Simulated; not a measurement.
# O4BrBi2Dy, r2SCAN: a self-consistent calculation at fixed positions

Program: an electronic-structure code (development build), plane waves with its own PAW datasets. The cell is a known structure type with other elements put in, at an estimated volume. It was generated, and needn't be a real material.

## Input

Lengths are in Å, energies in eV and positions fractional. Keys for the starting density, mixing and convergence are left out.

```yaml
crystal:
  lattice:
    - [3.929073, 0.0, 0.0]
    - [0.0, 3.929073, 0.0]
    - [0.0, 0.0, 9.062937]
  atoms:
    - { symbol: O, position: [0.5, 0.0, 0.842] }
    - { symbol: O, position: [0.0, 0.5, 0.842] }
    - { symbol: O, position: [0.5, 0.0, 0.158] }
    - { symbol: O, position: [0.0, 0.5, 0.158] }
    - { symbol: Br, position: [0.0, 0.0, 0.5] }
    - { symbol: Bi, position: [0.5, 0.5, 0.7187] }
    - { symbol: Bi, position: [0.5, 0.5, 0.2813] }
    - { symbol: Dy, position: [0.0, 0.0, 0.0] }
kpoints:
  mp_grid: { grid: [5, 5, 2], shift: [0.5, 0.5, 0.5] }
magnetization:
  spin_polarized: false
scf:
  occupations: { method: fermi_dirac }
  lower_state_search: standard
hamiltonian:
  pseudopotentials: { kind: paw }
  xc: r2scan
basis:
  ecutwfc: 500
```

## Result

- Free energy: -40508.9405 eV per cell, -5063.6176 eV per atom (its zero depends on the PAW datasets)
- Energy extrapolated to zero smearing: -40508.8144 eV per cell
- Valence electrons: 81
- k-points at the start of the run: 25 (the crystal's symmetry wasn't imposed)
- Spin: not polarised

Electrons near each atom are the smooth valence density's integral over a sphere (radii in Å: O 0.95, Br 1.40, Bi 1.40, Dy 1.40). The spheres may overlap, only waves up to 11 Å⁻¹ are summed, and the values aren't ionic charges.

| Atom | Electrons |
|---|---|
| O 1 | 5.69 |
| O 2 | 5.70 |
| O 3 | 5.69 |
| O 4 | 5.70 |
| Br 5 | 6.12 |
| Bi 6 | 12.67 |
| Bi 7 | 12.67 |
| Dy 8 | 17.72 |

Long-wave Fourier components of the smooth valence density, as its integral over the cell times exp(-iG·r), in electrons:

| h k l | d, Å | Re | Im |
|---|---|---|---|
| 0 0 1 | 9.063 | 19.8 | 0.00 |
| 0 0 2 | 4.532 | -8.09 | 0.00 |
| 0 1 0 | 3.929 | -0.61 | 0.00 |
| 1 0 0 | 3.929 | -0.60 | 0.00 |
| 0 1 1 | 3.605 | 14.0 | 0.00 |
| 0 1 -1 | 3.605 | 14.0 | 0.00 |
| 1 0 1 | 3.605 | 14.0 | 0.00 |
| 1 0 -1 | 3.605 | 14.0 | 0.00 |
| 0 0 3 | 3.021 | 0.55 | 0.00 |
| 0 1 2 | 2.969 | 29.6 | 0.00 |
| 0 1 -2 | 2.969 | 29.6 | 0.00 |
| 1 0 2 | 2.969 | 29.6 | 0.00 |
| 1 0 -2 | 2.969 | 29.6 | 0.00 |
| 1 1 0 | 2.778 | 11.5 | 0.00 |

This state isn't known to be the ground state.
